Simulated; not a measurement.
# PbSr3O, PBE: a self-consistent calculation at fixed positions

Program: an electronic-structure code (development build), plane waves with its own PAW datasets. The cell is strained, with displaced atoms. It was generated, and needn't be a real material.

## Input

Lengths are in Å, energies in eV and positions fractional. Keys for the starting density, mixing and convergence are left out.

```yaml
crystal:
  lattice:
    - [5.26309, 0.047148, -0.032483]
    - [0.047148, 4.884584, -0.18328]
    - [-0.032483, -0.18328, 4.89167]
  atoms:
    - { symbol: Pb, position: [0.499346, 0.466554, 0.502445] }
    - { symbol: Sr, position: [0.490052, 0.980351, 0.00634] }
    - { symbol: Sr, position: [0.005894, 0.516259, 0.004663] }
    - { symbol: Sr, position: [0.009607, 0.986192, 0.503979] }
    - { symbol: O, position: [0.005832, 0.986904, 0.002309] }
kpoints:
  mp_grid: { grid: [4, 4, 4], shift: [0.0, 0.0, 0.0] }
magnetization:
  spin_polarized: false
scf:
  occupations: { method: fermi_dirac }
  lower_state_search: "off"
hamiltonian:
  pseudopotentials: { kind: paw }
  xc: pbe
basis:
  ecutwfc: 420
```

## Result

- Free energy: -23110.6123 eV per cell, -4622.1225 eV per atom (its zero depends on the PAW datasets)
- Energy extrapolated to zero smearing: -23110.6049 eV per cell
- Valence electrons: 50
- k-points at the start of the run: 36
- Spin: not polarised

Electrons near each atom are the smooth valence density's integral over a sphere (radii in Å: Pb 1.40, Sr 1.40, O 0.95). The spheres may overlap, only waves up to 11 Å⁻¹ are summed, and the values aren't ionic charges.

| Atom | Electrons |
|---|---|
| Pb 1 | 12.21 |
| Sr 2 | 8.12 |
| Sr 3 | 8.19 |
| Sr 4 | 8.17 |
| O 5 | 5.68 |

Long-wave Fourier components of the smooth valence density, as the integral over the cell of the density times exp(-iG·r), in electrons:

| h k l | d, Å | Re | Im |
|---|---|---|---|
| 1 0 0 | 5.262 | 1.57 | -1.44 |
| 0 0 1 | 4.881 | 1.58 | -0.22 |
| 0 1 0 | 4.874 | 1.76 | 0.37 |
| 1 1 0 | 3.608 | 8.36 | 2.03 |
| 1 0 -1 | 3.600 | 8.45 | -0.36 |
| 0 1 -1 | 3.585 | 8.12 | 3.18 |
| 1 0 1 | 3.558 | 8.35 | -0.38 |
| 1 -1 0 | 3.544 | 8.05 | -3.24 |
| 0 1 1 | 3.327 | 7.77 | 2.73 |
| 1 1 -1 | 2.994 | -16.4 | -2.19 |
| 1 -1 1 | 2.933 | -16.0 | 2.05 |
| 1 1 1 | 2.817 | -15.1 | -1.15 |
| 1 -1 -1 | 2.807 | -15.1 | 1.05 |
| 2 0 0 | 2.631 | 22.2 | -0.53 |

This state isn't known to be the ground state.
